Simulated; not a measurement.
# NaNbO3, PBE with spin-orbit coupling: a self-consistent calculation at fixed positions

Program: an electronic-structure code (development build), plane waves with its own PAW datasets. The cell is strained, with displaced atoms. It was generated, and needn't be a real material.

## Input

Lengths are in Å, energies in eV and positions fractional. Keys for the starting density, mixing and convergence are left out.

```yaml
crystal:
  lattice:
    - [3.943035, 0.051885, 0.075883]
    - [0.051885, 4.044598, 0.037064]
    - [0.075883, 0.037064, 3.878558]
  atoms:
    - { symbol: Na, position: [0.988972, 0.00795, 0.011825] }
    - { symbol: Nb, position: [0.526145, 0.508726, 0.49269], spin: 1, spin_axis: [0.01956, 0.00955, 0.99976] }
    - { symbol: O, position: [0.500225, 0.508526, 0.990985] }
    - { symbol: O, position: [0.002234, 0.492721, 0.507644] }
    - { symbol: O, position: [0.49947, 0.990753, 0.495599] }
kpoints:
  mp_grid: { grid: [5, 5, 5], shift: [0.0, 0.0, 0.5] }
magnetization:
  noncollinear: true
  spin_orbit: true
scf:
  occupations: { method: methfessel_paxton, width: 0.0274 }
hamiltonian:
  pseudopotentials: { kind: paw_fr }
  xc: pbe
basis:
  ecutwfc: 420
```

## Result

- Free energy: -7746.9032 eV per cell, -1549.3806 eV per atom (its zero depends on the PAW datasets)
- Energy extrapolated to zero smearing: -7746.9032 eV per cell
- Valence electrons: 40
- k-points at the start of the run: 125
- Spin: spinor wavefunctions, with every site's spin moment under 0.01 μB

Electrons near each atom are the smooth valence density's integral over a sphere (radii in Å: Na 1.40, Nb 1.40, O 0.95). The spheres may overlap, only waves up to 11 Å⁻¹ are summed, and the values aren't ionic charges.

| Atom | Electrons |
|---|---|
| Na 1 | 8.21 |
| Nb 2 | 12.17 |
| O 3 | 5.80 |
| O 4 | 5.78 |
| O 5 | 5.73 |

Long-wave Fourier components of the smooth valence density, as the integral over the cell of the density times exp(-iG·r), in electrons:

| h k l | d, Å | Re | Im |
|---|---|---|---|
| 0 1 0 | 4.043 | -6.37 | 0.46 |
| 1 0 0 | 3.940 | -6.16 | 1.82 |
| 0 0 1 | 3.876 | -6.17 | -0.53 |
| 1 1 0 | 2.858 | 8.23 | -1.93 |
| 0 1 1 | 2.823 | 8.26 | -1.28 |
| 1 0 1 | 2.818 | 8.24 | -0.62 |
| 1 -1 0 | 2.787 | 8.15 | 0.81 |
| 0 1 -1 | 2.773 | 8.16 | 0.27 |
| 1 0 -1 | 2.711 | 7.84 | -0.35 |
| 1 1 1 | 2.346 | 12.2 | 0.83 |
| 1 -1 1 | 2.279 | 11.8 | 0.47 |
| 1 1 -1 | 2.257 | 11.9 | 1.78 |
| 1 -1 -1 | 2.247 | 11.7 | 1.47 |
| 0 2 0 | 2.022 | 18.4 | -0.62 |

This state isn't known to be the ground state.
